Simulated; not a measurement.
# O4Zr2, r2SCAN: a self-consistent calculation at fixed positions

Program: an electronic-structure code (development build), plane waves with its own PAW datasets. The cell is strained, with displaced atoms. It was generated, and needn't be a real material.

## Input

Lengths are in Å, energies in eV and positions fractional. Keys for the starting density, mixing and convergence are left out.

```yaml
crystal:
  lattice:
    - [3.66834849, 0.05674697, -0.02747849]
    - [0.05674697, 3.66349597, -0.09021132]
    - [-0.03964456, -0.13015229, 5.40445467]
  atoms:
    - { symbol: O, position: [2.042e-05, 0.49075363, 0.05781458] }
    - { symbol: O, position: [0.98758017, 0.50082726, 0.5512428] }
    - { symbol: O, position: [0.50461141, 0.96829768, 0.45270168] }
    - { symbol: O, position: [0.52199284, 0.97613231, 0.93995258] }
    - { symbol: Zr, position: [0.98140963, 0.01575082, 0.99934289] }
    - { symbol: Zr, position: [0.51521455, 0.50205702, 0.5075359] }
kpoints:
  mp_grid: { grid: [5, 5, 4], shift: [0.0, 0.5, 0.0] }
magnetization:
  spin_polarized: false
scf:
  occupations: { method: fermi_dirac }
  lower_state_search: "off"
hamiltonian:
  pseudopotentials: { kind: paw }
  xc: r2scan
basis:
  ecutwfc: 500
```

## Result

- Free energy: -10668.0722 eV per cell, -1778.0120 eV per atom (its zero depends on the PAW datasets)
- Energy extrapolated to zero smearing: -10668.0722 eV per cell
- Valence electrons: 48
- k-points at the start of the run: 51
- Spin: not polarised

Electrons near each atom are the smooth valence density's integral over a sphere (radii in Å: O 0.95, Zr 1.40). The spheres may overlap, only waves up to 11 Å⁻¹ are summed, and the values aren't ionic charges.

| Atom | Electrons |
|---|---|
| O 1 | 5.99 |
| O 2 | 6.01 |
| O 3 | 6.00 |
| O 4 | 6.01 |
| Zr 5 | 11.68 |
| Zr 6 | 11.70 |

Long-wave Fourier components of the smooth valence density, as its integral over the cell times exp(-iG·r), in electrons:

| h k l | d, Å | Re | Im |
|---|---|---|---|
| 0 0 1 | 5.399 | -0.24 | 0.67 |
| 1 0 0 | 3.667 | 0.03 | 2.77 |
| 0 1 0 | 3.659 | -0.20 | 0.91 |
| 0 1 -1 | 3.099 | 12.2 | -1.49 |
| 1 0 -1 | 3.053 | 12.4 | 1.03 |
| 1 0 1 | 3.014 | 11.5 | -0.52 |
| 0 1 1 | 2.963 | 11.5 | -0.90 |
| 0 0 2 | 2.700 | 24.2 | -0.56 |
| 1 1 0 | 2.630 | -6.75 | -1.78 |
| 1 -1 0 | 2.551 | -6.55 | 2.63 |
| 1 1 -1 | 2.407 | 0.29 | 1.14 |
| 1 -1 1 | 2.329 | 0.19 | 2.06 |
| 1 1 1 | 2.324 | -0.05 | 1.22 |
| 1 -1 -1 | 2.286 | 0.07 | 1.79 |

This state isn't known to be the ground state.
